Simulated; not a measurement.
# Ho2Pt4, r2SCAN: a self-consistent calculation at fixed positions

Program: an electronic-structure code (development build), plane waves with its own PAW datasets. The cell is a known structure type with other elements put in, at an estimated volume. It was generated, and needn't be a real material.

## Input

Lengths are in Å, energies in eV and positions fractional. Keys for the starting density, mixing and convergence are left out.

```yaml
crystal:
  lattice:
    - [0.0, 3.777054, 3.777054]
    - [3.777054, 0.0, 3.777054]
    - [3.777054, 3.777054, 0.0]
  atoms:
    - { symbol: Ho, position: [0.0, 0.0, 0.0] }
    - { symbol: Ho, position: [0.25, 0.25, 0.25] }
    - { symbol: Pt, position: [0.625, 0.625, 0.625] }
    - { symbol: Pt, position: [0.125, 0.625, 0.625] }
    - { symbol: Pt, position: [0.625, 0.625, 0.125] }
    - { symbol: Pt, position: [0.625, 0.125, 0.625] }
kpoints:
  mp_grid: { grid: [4, 4, 4], shift: [0.0, 0.0, 0.0] }
magnetization:
  spin_polarized: false
scf:
  occupations: { method: gaussian, width: 0.0363 }
  lower_state_search: standard
hamiltonian:
  pseudopotentials: { kind: paw }
  xc: r2scan
basis:
  ecutwfc: 500
```

## Result

- Free energy: -72809.5451 eV per cell, -12134.9242 eV per atom (its zero depends on the PAW datasets)
- Energy extrapolated to zero smearing: -72809.5235 eV per cell
- Valence electrons: 114
- k-points at the start of the run: 36 (the crystal's symmetry wasn't imposed)
- Spin: not polarised

Electrons near each atom are the smooth valence density's integral over a sphere (radii in Å: Ho 1.40, Pt 1.40). The spheres may overlap, only waves up to 11 Å⁻¹ are summed, and the values aren't ionic charges.

| Atom | Electrons |
|---|---|
| Ho 1 | 18.97 |
| Ho 2 | 18.97 |
| Pt 3 | 17.27 |
| Pt 4 | 17.27 |
| Pt 5 | 17.27 |
| Pt 6 | 17.26 |

Long-wave Fourier components of the smooth valence density, as its integral over the cell times exp(-iG·r), in electrons:

| h k l | d, Å | Re | Im |
|---|---|---|---|
| 0 0 1 | 4.361 | -3.32 | 3.32 |
| 0 1 0 | 4.361 | -3.33 | 3.33 |
| 1 0 0 | 4.361 | -3.32 | 3.32 |
| 1 1 1 | 4.361 | -3.32 | -3.32 |
| 1 2 1 | 2.671 | 24.7 | 0.00 |
| 2 1 1 | 2.671 | 24.7 | 0.00 |
| 0 1 -1 | 2.671 | 24.7 | 0.00 |
| 1 0 -1 | 2.671 | 24.7 | 0.00 |
| 1 1 2 | 2.671 | 24.7 | 0.00 |
| 1 -1 0 | 2.671 | 24.7 | 0.00 |
| 1 1 -1 | 2.278 | 22.0 | -22.0 |
| 1 2 0 | 2.278 | 22.0 | 22.0 |
| 1 2 2 | 2.278 | 22.0 | -22.0 |
| 2 1 0 | 2.278 | 22.0 | 22.0 |

This state isn't known to be the ground state.
